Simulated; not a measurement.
# Pt2Se2Te, PBE: a self-consistent calculation at fixed positions

Program: an electronic-structure code (development build), plane waves with its own PAW datasets. The cell is a known structure type with other elements put in, at an estimated volume. It was generated, and needn't be a real material.

## Input

Lengths are in Å, energies in eV and positions fractional. Keys for the starting density, mixing and convergence are left out.

```yaml
crystal:
  lattice:
    - [3.83618, 0.0, 0.0]
    - [-1.91809, 3.322234, 0.0]
    - [-1.91809, 1.107411, 8.907063]
  atoms:
    - { symbol: Pt, position: [0.39806, 0.60194, 0.19418] }
    - { symbol: Pt, position: [0.60194, 0.39806, 0.80582] }
    - { symbol: Se, position: [0.2116, 0.7884, 0.6348] }
    - { symbol: Se, position: [0.7884, 0.2116, 0.3652] }
    - { symbol: Te, position: [0.0, 0.0, 0.0] }
kpoints:
  mp_grid: { grid: [6, 6, 2], shift: [0.0, 0.0, 0.0] }
magnetization:
  spin_polarized: false
scf:
  occupations: { method: fermi_dirac, width: 0.041 }
  lower_state_search: "off"
hamiltonian:
  pseudopotentials: { kind: paw }
  xc: pbe
basis:
  ecutwfc: 420
```

## Result

- Free energy: -42964.7295 eV per cell, -8592.9459 eV per atom (its zero depends on the PAW datasets)
- Energy extrapolated to zero smearing: -42964.7210 eV per cell
- Valence electrons: 84
- k-points at the start of the run: 26
- Spin: not polarised

Electrons near each atom are the smooth valence density's integral over a sphere (radii in Å: Pt 1.40, Se 1.40, Te 1.40). The spheres may overlap, only waves up to 11 Å⁻¹ are summed, and the values aren't ionic charges.

| Atom | Electrons |
|---|---|
| Pt 1 | 16.88 |
| Pt 2 | 16.88 |
| Se 3 | 14.78 |
| Se 4 | 14.78 |
| Te 5 | 14.08 |

Long-wave Fourier components of the smooth valence density, as its integral over the cell times exp(-iG·r), in electrons:

| h k l | d, Å | Re | Im |
|---|---|---|---|
| 0 0 1 | 8.907 | 6.34 | 0.00 |
| 0 0 2 | 4.454 | -12.7 | 0.00 |
| 1 0 0 | 3.297 | -3.31 | 0.00 |
| 1 -1 -1 | 3.297 | -3.31 | 0.00 |
| 0 1 0 | 3.297 | -3.31 | 0.00 |
| 0 1 1 | 3.224 | -3.53 | 0.00 |
| 1 0 -1 | 3.224 | -3.53 | 0.00 |
| 1 -1 0 | 3.224 | -3.53 | 0.00 |
| 0 1 -1 | 2.975 | 3.50 | 0.00 |
| 1 0 1 | 2.975 | 3.50 | 0.00 |
| 1 -1 -2 | 2.975 | 3.49 | 0.00 |
| 0 0 3 | 2.969 | 8.25 | 0.00 |
| 0 1 2 | 2.821 | 48.5 | 0.00 |
| 1 0 -2 | 2.821 | 48.5 | 0.00 |

This state isn't known to be the ground state.
